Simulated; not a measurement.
# B4Pu4, r2SCAN: a self-consistent calculation at fixed positions

Program: an electronic-structure code (development build), plane waves with its own PAW datasets. The cell is a known structure type with other elements put in, at an estimated volume. It was generated, and needn't be a real material.

## Input

Lengths are in Å, energies in eV and positions fractional. Keys for the starting density, mixing and convergence are left out.

```yaml
crystal:
  lattice:
    - [7.271805, 0.0, 0.0]
    - [0.0, 3.526363, 0.0]
    - [0.0, 0.0, 5.24967]
  atoms:
    - { symbol: B, position: [0.028, 0.25, 0.611] }
    - { symbol: B, position: [0.472, 0.75, 0.111] }
    - { symbol: B, position: [0.528, 0.25, 0.889] }
    - { symbol: B, position: [0.972, 0.75, 0.389] }
    - { symbol: Pu, position: [0.18, 0.25, 0.125] }
    - { symbol: Pu, position: [0.32, 0.75, 0.625] }
    - { symbol: Pu, position: [0.68, 0.25, 0.375] }
    - { symbol: Pu, position: [0.82, 0.75, 0.875] }
kpoints:
  mp_grid: { grid: [3, 5, 4], shift: [0.5, 0.0, 0.5] }
magnetization:
  spin_polarized: false
scf:
  occupations: { method: fermi_dirac, width: 0.0328 }
  lower_state_search: standard
hamiltonian:
  pseudopotentials: { kind: paw }
  xc: r2scan
basis:
  ecutwfc: 500
```

## Result

- Free energy: -60929.8997 eV per cell, -7616.2375 eV per atom (its zero depends on the PAW datasets)
- Energy extrapolated to zero smearing: -60929.8583 eV per cell
- Valence electrons: 76
- k-points at the start of the run: 30 (the crystal's symmetry wasn't imposed)
- Spin: not polarised

Electrons near each atom are the smooth valence density's integral over a sphere (radii in Å: B 1.15, Pu 1.40). The spheres may overlap, only waves up to 11 Å⁻¹ are summed, and the values aren't ionic charges.

| Atom | Electrons |
|---|---|
| B 1 | 2.65 |
| B 2 | 2.65 |
| B 3 | 2.65 |
| B 4 | 2.65 |
| Pu 5 | 13.31 |
| Pu 6 | 13.31 |
| Pu 7 | 13.31 |
| Pu 8 | 13.31 |

Long-wave Fourier components of the smooth valence density, as the integral over the cell of the density times exp(-iG·r), in electrons:

| h k l | d, Å | Re | Im |
|---|---|---|---|
| 1 0 1 | 4.256 | 6.44 | 0.00 |
| 1 0 -1 | 4.256 | 6.44 | 0.00 |
| 2 0 0 | 3.636 | -16.9 | 0.00 |
| 1 1 0 | 3.173 | 0.02 | 0.00 |
| 1 -1 0 | 3.173 | 0.02 | 0.00 |
| 2 0 1 | 2.989 | -14.8 | 0.00 |
| 2 0 -1 | 2.989 | 14.8 | 0.00 |
| 0 1 1 | 2.927 | -16.4 | 0.00 |
| 0 1 -1 | 2.927 | 16.5 | 0.00 |
| 1 1 1 | 2.716 | -15.6 | 0.00 |
| 1 1 -1 | 2.716 | -15.6 | 0.00 |
| 1 -1 1 | 2.716 | 15.6 | 0.00 |
| 1 -1 -1 | 2.716 | 15.6 | 0.00 |
| 0 0 2 | 2.625 | 0.49 | 0.00 |

This state isn't known to be the ground state.
